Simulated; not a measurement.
# KNiGa3, r2SCANh: a self-consistent calculation at fixed positions

Program: an electronic-structure code (development build), plane waves with its own PAW datasets. The cell is a known structure type with other elements put in, then strained and with its atoms displaced. It was generated, and needn't be a real material.

## Input

Lengths are in Å, energies in eV and positions fractional. Keys for the starting density, mixing and convergence are left out.

```yaml
crystal:
  lattice:
    - [0.065609, 4.216498, -0.083008]
    - [4.469538, 0.065609, 0.030439]
    - [2.229373, 2.245228, -5.484018]
  atoms:
    - { symbol: K, position: [0.130099, 0.163239, 0.707825] }
    - { symbol: Ni, position: [0.538143, 0.524913, 0.968846], spin: 2.0 }
    - { symbol: Ga, position: [0.924813, 0.417206, 0.187957] }
    - { symbol: Ga, position: [0.407971, 0.851963, 0.21413] }
    - { symbol: Ga, position: [0.796439, 0.7872, 0.496193] }
kpoints:
  mp_grid: { grid: [3, 3, 2], shift: [0, 0, 0] }
magnetization:
  spin_polarized: true
scf:
  occupations: { method: cold, width: 0.0298 }
hamiltonian:
  pseudopotentials: { kind: paw }
  xc: r2scanh
basis:
  ecutwfc: 500
```

## Result

The hybrid ran on the mesh above. Its free energy and density were then corrected to a 5×4×4 mesh, by adding the change that an r2SCAN run showed between the two meshes.

- Free energy: -18755.8288 eV per cell, -3751.1658 eV per atom (its zero depends on the PAW datasets)
- Valence electrons: 66
- k-points at the start of the run: 10
- Spin: collinear
- Total spin moment of the cell: about 0.1 μB

Electrons near each atom are the smooth valence density's integral over a sphere (radii in Å: K 1.40, Ni 1.38, Ga 1.40). The spheres may overlap, only waves up to 11 Å⁻¹ are summed, and the values aren't ionic charges. The spin moments are the program's own, from other spheres that don't overlap.

| Atom | Electrons | Spin moment, μB |
|---|---|---|
| K 1 | 7.91 | 0.02 |
| Ni 2 | 17.59 | 0.39 |
| Ga 3 | 11.96 | 0.02 |
| Ga 4 | 11.98 | 0.04 |
| Ga 5 | 12.01 | 0.04 |

Long-wave Fourier components of the smooth valence density, as its integral over the cell times exp(-iG·r), in electrons:

| h k l | d, Å | Re | Im |
|---|---|---|---|
| 0 0 1 | 5.454 | 9.70 | -11.8 |
| 0 1 0 | 4.156 | -12.4 | 10.5 |
| 0 1 1 | 4.113 | -11.9 | -4.06 |
| 1 0 1 | 3.982 | -14.3 | -3.59 |
| 1 0 0 | 3.879 | -7.04 | 7.99 |
| 1 1 1 | 3.113 | 8.70 | -7.07 |
| 1 -1 0 | 3.019 | 10.1 | 2.98 |
| 0 1 -1 | 2.841 | -23.9 | -7.26 |
| 1 0 2 | 2.807 | -13.7 | 7.05 |
| 0 1 2 | 2.800 | -14.7 | 7.67 |
| 0 0 2 | 2.727 | 2.80 | -6.72 |
| 1 1 2 | 2.725 | -0.78 | 24.6 |
| 1 0 -1 | 2.701 | -16.2 | -4.29 |
| 1 -1 1 | 2.685 | 0.46 | 22.2 |

This state isn't known to be the ground state.
